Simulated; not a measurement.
# Co2AuCu, PBE: a self-consistent calculation at fixed positions

Program: an electronic-structure code (development build), plane waves with its own PAW datasets. The cell is a known structure type with other elements put in, then strained and with its atoms displaced. It was generated, and needn't be a real material.

## Input

Lengths are in Å, energies in eV and positions fractional. Keys for the starting density, mixing and convergence are left out.

```yaml
crystal:
  lattice:
    - [-0.002352, 2.966035, 2.96818]
    - [2.916156, 0.014359, 2.951469]
    - [2.959345, 2.992513, -0.028829]
  atoms:
    - { symbol: Co, position: [0.183206, 0.270687, 0.322629] }
    - { symbol: Co, position: [0.771414, 0.750349, 0.794216] }
    - { symbol: Au, position: [0.010301, 0.949527, 0.017883] }
    - { symbol: Cu, position: [0.495481, 0.552815, 0.454492] }
kpoints:
  mp_grid: { grid: [5, 5, 5], shift: [0.0, 0.5, 0.0] }
magnetization:
  spin_polarized: false
scf:
  occupations: { method: fermi_dirac }
  lower_state_search: "off"
hamiltonian:
  pseudopotentials: { kind: paw }
  xc: pbe
basis:
  ecutwfc: 420
```

## Result

- Free energy: -30024.1227 eV per cell, -7506.0307 eV per atom (its zero depends on the PAW datasets)
- Energy extrapolated to zero smearing: -30023.9647 eV per cell
- Valence electrons: 72
- k-points at the start of the run: 63
- Spin: not polarised

Electrons near each atom are the smooth valence density's integral over a sphere (radii in Å: Co 1.39, Au 1.40, Cu 1.40). The spheres may overlap, only waves up to 11 Å⁻¹ are summed, and the values aren't ionic charges.

| Atom | Electrons |
|---|---|
| Co 1 | 16.90 |
| Co 2 | 16.91 |
| Au 3 | 18.18 |
| Cu 4 | 18.84 |

Long-wave Fourier components of the smooth valence density, as its integral over the cell times exp(-iG·r), in electrons:

| h k l | d, Å | Re | Im |
|---|---|---|---|
| 0 0 1 | 3.458 | -4.07 | -4.96 |
| 1 0 0 | 3.417 | 4.84 | -0.22 |
| 1 1 1 | 3.413 | -5.74 | 3.03 |
| 0 1 0 | 3.391 | -3.96 | 9.12 |
| 1 1 0 | 2.974 | 0.60 | -3.32 |
| 1 0 1 | 2.972 | 1.17 | 7.95 |
| 0 1 1 | 2.938 | 3.27 | 12.1 |
| 1 0 -1 | 2.107 | 35.2 | 6.44 |
| 0 1 -1 | 2.106 | 35.6 | 2.25 |
| 1 1 2 | 2.104 | 34.7 | -8.85 |
| 2 1 1 | 2.098 | 37.4 | -2.01 |
| 1 -1 0 | 2.075 | 36.0 | 5.19 |
| 1 2 1 | 2.074 | 36.1 | -7.59 |
| 1 1 -1 | 1.803 | 1.47 | 10.1 |

This state isn't known to be the ground state.
